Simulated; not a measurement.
# PbSiS4Li2, PBE: a self-consistent calculation at fixed positions

Program: an electronic-structure code (development build), plane waves with its own PAW datasets. The cell is a known structure type with other elements put in, at an estimated volume. It was generated, and needn't be a real material.

## Input

Lengths are in Å, energies in eV and positions fractional. Keys for the starting density, mixing and convergence are left out.

```yaml
crystal:
  lattice:
    - [-3.227856, 3.227856, 3.840478]
    - [3.227856, -3.227856, 3.840478]
    - [3.227856, 3.227856, -3.840478]
  atoms:
    - { symbol: Pb, position: [0.0, 0.0, 0.0] }
    - { symbol: Si, position: [0.5, 0.5, 0.0] }
    - { symbol: S, position: [0.4654, 0.4654, 0.606] }
    - { symbol: S, position: [0.5346, 0.1406, 0.0] }
    - { symbol: S, position: [0.8594, 0.8594, 0.394] }
    - { symbol: S, position: [0.1406, 0.5346, 0.0] }
    - { symbol: Li, position: [0.75, 0.25, 0.5] }
    - { symbol: Li, position: [0.25, 0.75, 0.5] }
kpoints:
  mp_grid: { grid: [4, 4, 4], shift: [0.0, 0.0, 0.0] }
magnetization:
  spin_polarized: false
scf:
  occupations: { method: gaussian, width: 0.045 }
  lower_state_search: "off"
hamiltonian:
  pseudopotentials: { kind: paw }
  xc: pbe
basis:
  ecutwfc: 420
```

## Result

- Free energy: -16567.3656 eV per cell, -2070.9207 eV per atom (its zero depends on the PAW datasets)
- Energy extrapolated to zero smearing: -16567.3656 eV per cell
- Valence electrons: 48
- k-points at the start of the run: 13
- Spin: not polarised

Electrons near each atom are the smooth valence density's integral over a sphere (radii in Å: Pb 1.40, Si 1.40, S 1.32, Li 1.40). The spheres may overlap, only waves up to 11 Å⁻¹ are summed, and the values aren't ionic charges.

| Atom | Electrons |
|---|---|
| Pb 1 | 11.79 |
| Si 2 | 3.81 |
| S 3 | 5.40 |
| S 4 | 5.40 |
| S 5 | 5.40 |
| S 6 | 5.40 |
| Li 7 | 2.89 |
| Li 8 | 2.89 |

Long-wave Fourier components of the smooth valence density, as its integral over the cell times exp(-iG·r), in electrons:

| h k l | d, Å | Re | Im |
|---|---|---|---|
| 1 0 0 | 4.942 | 5.19 | 0.00 |
| 0 1 0 | 4.942 | 5.19 | 0.00 |
| 0 1 -1 | 4.942 | 5.19 | 0.00 |
| 1 0 -1 | 4.942 | 5.19 | 0.00 |
| 0 0 1 | 4.565 | 9.65 | 0.00 |
| 1 -1 0 | 4.565 | 9.65 | 0.00 |
| 1 1 -1 | 3.841 | -0.09 | 0.00 |
| 1 -1 1 | 3.228 | 3.58 | 0.00 |
| 1 -1 -1 | 3.228 | 3.58 | 0.00 |
| 1 1 0 | 2.939 | 11.4 | 8.22 |
| 0 2 -1 | 2.939 | 11.4 | -8.22 |
| 1 1 -2 | 2.939 | 11.4 | 8.22 |
| 2 0 -1 | 2.939 | 11.4 | -8.22 |
| 1 0 1 | 2.703 | 7.17 | -4.44 |

This state isn't known to be the ground state.
